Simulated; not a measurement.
# Te7I6Bi6O2La2, PBE: a self-consistent calculation at fixed positions

Program: an electronic-structure code (development build), plane waves with its own PAW datasets. The cell is a stack of two films. It was generated, and needn't be a real material.

## Input

Lengths are in Å, energies in eV and positions fractional. Keys for the starting density, mixing and convergence are left out.

```yaml
crystal:
  lattice:
    - [6.989819, 0.145099, -0.074803]
    - [0.67791, 4.12016, -0.016811]
    - [-0.296813, -0.07017, 28.143805]
  atoms:
    - { symbol: Te, position: [0.491318, 0.596286, 0.023939] }
    - { symbol: Te, position: [0.459143, 0.077821, 0.162389] }
    - { symbol: Te, position: [0.472889, 0.619792, 0.30517] }
    - { symbol: Te, position: [0.494133, 0.072483, 0.438807] }
    - { symbol: Te, position: [0.466809, 0.605571, 0.577497] }
    - { symbol: Te, position: [0.487991, 0.107225, 0.713853] }
    - { symbol: I, position: [0.787373, 0.121728, 0.06988] }
    - { symbol: I, position: [0.770354, 0.59818, 0.204018] }
    - { symbol: I, position: [0.793422, 0.074221, 0.343418] }
    - { symbol: I, position: [0.792567, 0.659164, 0.482663] }
    - { symbol: I, position: [0.800775, 0.118943, 0.628459] }
    - { symbol: I, position: [0.77447, 0.641716, 0.758038] }
    - { symbol: Bi, position: [0.085704, 0.621345, 0.111763] }
    - { symbol: Bi, position: [0.041172, 0.118809, 0.253774] }
    - { symbol: Bi, position: [0.035787, 0.656567, 0.384738] }
    - { symbol: Bi, position: [0.020592, 0.106899, 0.529219] }
    - { symbol: Bi, position: [0.039097, 0.602648, 0.669035] }
    - { symbol: Bi, position: [0.041257, 0.079318, 0.808531] }
    - { symbol: Te, position: [0.583715, 0.774256, 0.911596] }
    - { symbol: O, position: [0.030724, 0.0227, 0.873464] }
    - { symbol: O, position: [0.147827, 0.514469, 0.949503] }
    - { symbol: La, position: [0.953572, 0.122204, 0.960603] }
    - { symbol: La, position: [0.203742, 0.50015, 0.860607] }
kpoints:
  mp_grid: { grid: [3, 5, 1], shift: [0.5, 0.5, 0.0] }
magnetization:
  spin_polarized: false
scf:
  occupations: { method: methfessel_paxton, width: 0.0147 }
  lower_state_search: "off"
hamiltonian:
  pseudopotentials: { kind: paw }
  xc: pbe
basis:
  ecutwfc: 420
```

## Result

- Free energy: -181943.2279 eV per cell, -7910.5751 eV per atom (its zero depends on the PAW datasets)
- Energy extrapolated to zero smearing: -181943.2279 eV per cell
- Valence electrons: 338
- k-points at the start of the run: 8
- Spin: not polarised

Electrons near each atom are the smooth valence density's integral over a sphere (radii in Å: Te 1.40, I 1.40, Bi 1.40, O 0.95, La 1.40). The spheres may overlap, only waves up to 11 Å⁻¹ are summed, and the values aren't ionic charges.

| Atom | Electrons |
|---|---|
| Te 1 | 13.94 |
| Te 2 | 13.96 |
| Te 3 | 13.95 |
| Te 4 | 14.01 |
| Te 5 | 13.92 |
| Te 6 | 14.00 |
| I 7 | 15.09 |
| I 8 | 15.06 |
| I 9 | 15.19 |
| I 10 | 15.09 |
| I 11 | 15.07 |
| I 12 | 15.05 |
| Bi 13 | 12.66 |
| Bi 14 | 12.66 |
| Bi 15 | 12.87 |
| Bi 16 | 12.72 |
| Bi 17 | 12.76 |
| Bi 18 | 13.49 |
| Te 19 | 14.05 |
| O 20 | 5.84 |
| O 21 | 5.54 |
| La 22 | 8.13 |
| La 23 | 8.42 |

Long-wave Fourier components of the smooth valence density, as its integral over the cell times exp(-iG·r), in electrons:

| h k l | d, Å | Re | Im |
|---|---|---|---|
| 0 0 1 | 28.139 | -6.40 | -3.36 |
| 0 0 2 | 14.069 | -5.15 | -3.62 |
| 0 0 3 | 9.380 | 3.00 | -3.06 |
| 0 0 4 | 7.035 | -6.87 | 3.07 |
| 1 0 0 | 6.872 | 17.4 | 50.9 |
| 1 0 -1 | 6.707 | -9.03 | -25.4 |
| 1 0 1 | 6.646 | 4.11 | -5.18 |
| 1 0 -2 | 6.225 | -21.0 | -10.7 |
| 1 0 2 | 6.127 | 0.51 | 8.86 |
| 0 0 5 | 5.628 | -13.4 | 3.85 |
| 1 0 -3 | 5.598 | -26.7 | 9.02 |
| 1 0 3 | 5.491 | -0.62 | 11.0 |
| 1 0 -4 | 4.966 | -7.78 | 31.2 |
| 1 0 4 | 4.867 | -14.1 | 0.03 |

This state isn't known to be the ground state.
